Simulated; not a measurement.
# NaWN3, PBEsol: a self-consistent calculation at fixed positions

Program: an electronic-structure code (development build), plane waves with its own PAW datasets. The cell is a known structure type with other elements put in, at an estimated volume. It was generated, and needn't be a real material.

## Input

Lengths are in Å, energies in eV and positions fractional. Keys for the starting density, mixing and convergence are left out.

```yaml
crystal:
  lattice:
    - [3.88411163, 0.0, 0.0]
    - [0.0, 3.88411163, 0.0]
    - [0.0, 0.0, 3.88411163]
  atoms:
    - { symbol: Na, position: [0.0, 0.0, 0.0] }
    - { symbol: W, position: [0.5, 0.5, 0.5] }
    - { symbol: "N", position: [0.5, 0.5, 0.0] }
    - { symbol: "N", position: [0.0, 0.5, 0.5] }
    - { symbol: "N", position: [0.5, 0.0, 0.5] }
kpoints:
  mp_grid: { grid: [5, 5, 5], shift: [0.0, 0.0, 0.0] }
magnetization:
  spin_polarized: false
scf:
  occupations: { method: fermi_dirac }
  lower_state_search: "off"
hamiltonian:
  pseudopotentials: { kind: paw }
  xc: pbesol
basis:
  ecutwfc: 420
```

## Result

- Free energy: -12867.3149 eV per cell, -2573.4630 eV per atom (its zero depends on the PAW datasets)
- Energy extrapolated to zero smearing: -12867.2478 eV per cell
- Valence electrons: 38
- k-points at the start of the run: 10
- Spin: not polarised

Electrons near each atom are the smooth valence density's integral over a sphere (radii in Å: Na 1.40, W 1.40, N 1.02). The spheres may overlap, only waves up to 11 Å⁻¹ are summed, and the values aren't ionic charges.

| Atom | Electrons |
|---|---|
| Na 1 | 8.31 |
| W 2 | 13.68 |
| N 3 | 4.90 |
| N 4 | 4.90 |
| N 5 | 4.90 |

Long-wave Fourier components of the smooth valence density, as its integral over the cell times exp(-iG·r), in electrons:

| h k l | d, Å | Re | Im |
|---|---|---|---|
| 0 0 1 | 3.884 | -5.83 | 0.00 |
| 0 1 0 | 3.884 | -5.83 | 0.00 |
| 1 0 0 | 3.884 | -5.83 | 0.00 |
| 0 1 1 | 2.747 | 9.76 | 0.00 |
| 0 1 -1 | 2.747 | 9.76 | 0.00 |
| 1 0 1 | 2.747 | 9.76 | 0.00 |
| 1 0 -1 | 2.747 | 9.76 | 0.00 |
| 1 1 0 | 2.747 | 9.76 | 0.00 |
| 1 -1 0 | 2.747 | 9.76 | 0.00 |
| 1 1 1 | 2.243 | 8.27 | 0.00 |
| 1 1 -1 | 2.243 | 8.27 | 0.00 |
| 1 -1 1 | 2.243 | 8.27 | 0.00 |
| 1 -1 -1 | 2.243 | 8.27 | 0.00 |
| 0 0 2 | 1.942 | 14.7 | 0.00 |

This state isn't known to be the ground state.
